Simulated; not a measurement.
# Sr2F2Cl2, PBE: a self-consistent calculation at fixed positions

Program: an electronic-structure code (development build), plane waves with its own PAW datasets. The cell is a known structure type with other elements put in, then strained and with its atoms displaced. It was generated, and needn't be a real material.

## Input

Lengths are in Å, energies in eV and positions fractional. Keys for the starting density, mixing and convergence are left out.

```yaml
crystal:
  lattice:
    - [4.234114, 0.020703, 0.020458]
    - [0.020703, 4.242262, -0.029307]
    - [0.034501, -0.049422, 7.117618]
  atoms:
    - { symbol: Sr, position: [0.22854, 0.196939, 0.177617] }
    - { symbol: Sr, position: [0.776749, 0.757309, 0.779511] }
    - { symbol: F, position: [0.77358, 0.263032, 0.025297] }
    - { symbol: F, position: [0.219048, 0.672425, 0.006523] }
    - { symbol: Cl, position: [0.177731, 0.260894, 0.686559] }
    - { symbol: Cl, position: [0.781169, 0.700645, 0.358629] }
kpoints:
  mp_grid: { grid: [4, 4, 3], shift: [0.5, 0.0, 0.5] }
magnetization:
  spin_polarized: false
scf:
  occupations: { method: fermi_dirac }
  lower_state_search: "off"
hamiltonian:
  pseudopotentials: { kind: paw }
  xc: pbe
basis:
  ecutwfc: 420
```

## Result

- Free energy: -10877.1950 eV per cell, -1812.8658 eV per atom (its zero depends on the PAW datasets)
- Energy extrapolated to zero smearing: -10877.1950 eV per cell
- Valence electrons: 48
- k-points at the start of the run: 24
- Spin: not polarised

Electrons near each atom are the smooth valence density's integral over a sphere (radii in Å: Sr 1.40, F 0.96, Cl 1.28). The spheres may overlap, only waves up to 11 Å⁻¹ are summed, and the values aren't ionic charges.

| Atom | Electrons |
|---|---|
| Sr 1 | 8.07 |
| Sr 2 | 8.00 |
| F 3 | 6.73 |
| F 4 | 6.72 |
| Cl 5 | 6.28 |
| Cl 6 | 6.24 |

Long-wave Fourier components of the smooth valence density, as its integral over the cell times exp(-iG·r), in electrons:

| h k l | d, Å | Re | Im |
|---|---|---|---|
| 0 0 1 | 7.117 | 12.3 | 0.20 |
| 0 1 0 | 4.242 | -3.01 | -0.61 |
| 1 0 0 | 4.234 | 7.36 | 0.45 |
| 0 1 -1 | 3.666 | 2.17 | -2.48 |
| 1 0 1 | 3.654 | -1.46 | -1.48 |
| 1 0 -1 | 3.623 | 3.91 | -3.91 |
| 0 1 1 | 3.622 | -5.11 | -3.34 |
| 0 0 2 | 3.558 | -0.80 | -3.60 |
| 1 1 0 | 3.011 | -5.85 | -0.64 |
| 1 -1 0 | 2.982 | 4.45 | 0.55 |
| 1 1 -1 | 2.776 | 11.7 | 4.10 |
| 1 1 1 | 2.771 | 8.09 | 0.23 |
| 1 -1 1 | 2.767 | -13.3 | 3.60 |
| 0 1 -2 | 2.745 | 7.41 | 1.24 |

This state isn't known to be the ground state.
